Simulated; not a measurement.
# Rh4La2, PBE: a self-consistent calculation at fixed positions

Program: an electronic-structure code (development build), plane waves with its own PAW datasets. The cell matches entry 1523500 of the Crystallography Open Database, at 0.968 times its volume per atom.

## Input

Lengths are in Å, energies in eV and positions fractional. Keys for the starting density, mixing and convergence are left out.

```yaml
crystal:
  lattice:
    - [0.0, 3.782616, 3.782616]
    - [3.782616, 0.0, 3.782616]
    - [3.782616, 3.782616, 0.0]
  atoms:
    - { symbol: Rh, position: [0.625, 0.625, 0.625] }
    - { symbol: Rh, position: [0.125, 0.625, 0.625] }
    - { symbol: Rh, position: [0.625, 0.625, 0.125] }
    - { symbol: Rh, position: [0.625, 0.125, 0.625] }
    - { symbol: La, position: [0.0, 0.0, 0.0] }
    - { symbol: La, position: [0.25, 0.25, 0.25] }
kpoints:
  mp_grid: { grid: [4, 4, 4], shift: [0.0, 0.0, 0.0] }
magnetization:
  spin_polarized: false
scf:
  occupations: { method: fermi_dirac }
  lower_state_search: "off"
hamiltonian:
  pseudopotentials: { kind: paw }
  xc: pbe
basis:
  ecutwfc: 420
```

## Result

- Free energy: -38115.6179 eV per cell, -6352.6030 eV per atom (its zero depends on the PAW datasets)
- Energy extrapolated to zero smearing: -38115.5494 eV per cell
- Valence electrons: 90
- k-points at the start of the run: 8
- Spin: not polarised

Electrons near each atom are the smooth valence density's integral over a sphere (radii in Å: Rh 1.40, La 1.40). The spheres may overlap, only waves up to 11 Å⁻¹ are summed, and the values aren't ionic charges.

| Atom | Electrons |
|---|---|
| Rh 1 | 16.42 |
| Rh 2 | 16.42 |
| Rh 3 | 16.42 |
| Rh 4 | 16.42 |
| La 5 | 8.42 |
| La 6 | 8.42 |

Long-wave Fourier components of the smooth valence density, as its integral over the cell times exp(-iG·r), in electrons:

| h k l | d, Å | Re | Im |
|---|---|---|---|
| 1 1 1 | 4.368 | -12.6 | -12.6 |
| 0 0 1 | 4.368 | -12.6 | 12.6 |
| 0 1 0 | 4.368 | -12.6 | 12.6 |
| 1 0 0 | 4.368 | -12.6 | 12.6 |
| 0 1 -1 | 2.675 | 6.30 | 0.00 |
| 1 0 -1 | 2.675 | 6.30 | 0.00 |
| 1 1 2 | 2.675 | 6.30 | 0.00 |
| 1 2 1 | 2.675 | 6.30 | 0.00 |
| 1 -1 0 | 2.675 | 6.30 | 0.00 |
| 2 1 1 | 2.675 | 6.30 | 0.00 |
| 0 1 2 | 2.281 | 13.6 | 13.6 |
| 0 2 1 | 2.281 | 13.6 | 13.6 |
| 1 0 2 | 2.281 | 13.6 | 13.6 |
| 1 2 0 | 2.281 | 13.6 | 13.6 |

This state isn't known to be the ground state.
